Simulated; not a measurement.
# Pt4Zn4Si4, a composed functional: a self-consistent calculation at fixed positions

Program: an electronic-structure code (development build), plane waves with its own PAW datasets. The cell is a known structure type with other elements put in, then strained and with its atoms displaced. It was generated, and needn't be a real material.

## Input

Lengths are in Å, energies in eV and positions fractional. Keys for the starting density, mixing and convergence are left out.

```yaml
crystal:
  lattice:
    - [6.486153, -0.006975, 0.011491]
    - [-0.004125, 3.845782, 0.002192]
    - [0.013133, 0.004235, 7.41943]
  atoms:
    - { symbol: Pt, position: [0.136115, 0.255433, 0.064069] }
    - { symbol: Pt, position: [0.360074, 0.722631, 0.564763] }
    - { symbol: Pt, position: [0.650014, 0.23762, 0.431483] }
    - { symbol: Pt, position: [0.84901, 0.756845, 0.941187] }
    - { symbol: Zn, position: [0.017921, 0.239483, 0.682247] }
    - { symbol: Zn, position: [0.476795, 0.736199, 0.180404] }
    - { symbol: Zn, position: [0.519931, 0.24807, 0.826656] }
    - { symbol: Zn, position: [0.984718, 0.791657, 0.330665] }
    - { symbol: Si, position: [0.260933, 0.252956, 0.378002] }
    - { symbol: Si, position: [0.221118, 0.755229, 0.872992] }
    - { symbol: Si, position: [0.768513, 0.235883, 0.116194] }
    - { symbol: Si, position: [0.735032, 0.744358, 0.622509] }
kpoints:
  mp_grid: { grid: [3, 5, 3], shift: [0.5, 0.0, 0.5] }
magnetization:
  spin_polarized: false
scf:
  occupations: { method: gaussian, width: 0.259 }
  lower_state_search: "off"
hamiltonian:
  pseudopotentials: { kind: paw }
  xc: { exchange: b88, correlation: lda }
basis:
  ecutwfc: 420
```

## Result

- Free energy: -66677.2972 eV per cell, -5556.4414 eV per atom (its zero depends on the PAW datasets)
- Energy extrapolated to zero smearing: -66677.2129 eV per cell
- Valence electrons: 136
- k-points at the start of the run: 23
- Spin: not polarised

Electrons near each atom are the smooth valence density's integral over a sphere (radii in Å: Pt 1.40, Zn 1.40, Si 1.40). The spheres may overlap, only waves up to 11 Å⁻¹ are summed, and the values aren't ionic charges.

| Atom | Electrons |
|---|---|
| Pt 1 | 17.30 |
| Pt 2 | 17.25 |
| Pt 3 | 17.24 |
| Pt 4 | 17.34 |
| Zn 5 | 11.24 |
| Zn 6 | 11.18 |
| Zn 7 | 11.18 |
| Zn 8 | 11.25 |
| Si 9 | 3.69 |
| Si 10 | 3.71 |
| Si 11 | 3.87 |
| Si 12 | 3.69 |

Long-wave Fourier components of the smooth valence density, as its integral over the cell times exp(-iG·r), in electrons:

| h k l | d, Å | Re | Im |
|---|---|---|---|
| 0 0 1 | 7.419 | 0.30 | -0.51 |
| 1 0 0 | 6.486 | 0.70 | 1.17 |
| 1 0 1 | 4.892 | 16.1 | 0.44 |
| 1 0 -1 | 4.875 | 15.8 | 0.81 |
| 0 1 0 | 3.846 | 1.40 | -0.50 |
| 0 0 2 | 3.710 | 13.4 | 1.20 |
| 0 1 1 | 3.416 | 8.56 | -2.43 |
| 0 1 -1 | 3.413 | -9.17 | 0.85 |
| 1 -1 0 | 3.311 | 3.81 | 4.91 |
| 1 1 0 | 3.305 | 4.89 | 1.84 |
| 2 0 0 | 3.243 | 17.7 | -0.32 |
| 1 0 2 | 3.225 | -23.6 | 1.21 |
| 1 0 -2 | 3.215 | 25.4 | 1.70 |
| 1 -1 1 | 3.025 | 25.3 | -1.66 |

This state isn't known to be the ground state.
